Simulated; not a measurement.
# Bi2YIO4, PBE: a self-consistent calculation at fixed positions

Program: an electronic-structure code (development build), plane waves with its own PAW datasets. The cell matches entry 1526549 of the Crystallography Open Database, at 1.011 times its volume per atom.

## Input

Lengths are in Å, energies in eV and positions fractional. Keys for the starting density, mixing and convergence are left out.

```yaml
crystal:
  lattice:
    - [3.912356, 0.0, 0.0]
    - [0.0, 3.912356, 0.0]
    - [0.0, 0.0, 9.587918]
  atoms:
    - { symbol: Bi, position: [0.5, 0.5, 0.7414] }
    - { symbol: Bi, position: [0.5, 0.5, 0.2586] }
    - { symbol: "Y", position: [0.0, 0.0, 0.0] }
    - { symbol: I, position: [0.0, 0.0, 0.5] }
    - { symbol: O, position: [0.5, 0.0, 0.858] }
    - { symbol: O, position: [0.0, 0.5, 0.858] }
    - { symbol: O, position: [0.5, 0.0, 0.142] }
    - { symbol: O, position: [0.0, 0.5, 0.142] }
kpoints:
  mp_grid: { grid: [5, 5, 2], shift: [0.5, 0.5, 0.5] }
magnetization:
  spin_polarized: false
scf:
  occupations: { method: fermi_dirac, width: 0.0161 }
  lower_state_search: "off"
hamiltonian:
  pseudopotentials: { kind: paw }
  xc: pbe
basis:
  ecutwfc: 420
```

## Result

- Free energy: -38429.8026 eV per cell, -4803.7253 eV per atom (its zero depends on the PAW datasets)
- Energy extrapolated to zero smearing: -38429.8026 eV per cell
- Valence electrons: 82
- k-points at the start of the run: 6
- Spin: not polarised

Electrons near each atom are the smooth valence density's integral over a sphere (radii in Å: Bi 1.40, Y 1.40, I 1.40, O 0.95). The spheres may overlap, only waves up to 11 Å⁻¹ are summed, and the values aren't ionic charges.

| Atom | Electrons |
|---|---|
| Bi 1 | 12.71 |
| Bi 2 | 12.71 |
| Y 3 | 8.91 |
| I 4 | 15.13 |
| O 5 | 5.69 |
| O 6 | 5.69 |
| O 7 | 5.69 |
| O 8 | 5.69 |

Long-wave Fourier components of the smooth valence density, as the integral over the cell of the density times exp(-iG·r), in electrons:

| h k l | d, Å | Re | Im |
|---|---|---|---|
| 0 0 1 | 9.588 | 7.20 | 0.00 |
| 0 0 2 | 4.794 | -5.37 | 0.00 |
| 0 1 0 | 3.912 | -0.53 | 0.00 |
| 1 0 0 | 3.912 | -0.53 | 0.00 |
| 0 1 1 | 3.622 | -4.21 | 0.00 |
| 0 1 -1 | 3.622 | -4.21 | 0.00 |
| 1 0 1 | 3.622 | -4.21 | 0.00 |
| 1 0 -1 | 3.622 | -4.21 | 0.00 |
| 0 0 3 | 3.196 | -19.1 | 0.00 |
| 0 1 2 | 3.031 | 31.3 | 0.00 |
| 0 1 -2 | 3.031 | 31.3 | 0.00 |
| 1 0 2 | 3.031 | 31.3 | 0.00 |
| 1 0 -2 | 3.031 | 31.3 | 0.00 |
| 1 1 0 | 2.767 | 11.3 | 0.00 |

This state isn't known to be the ground state.
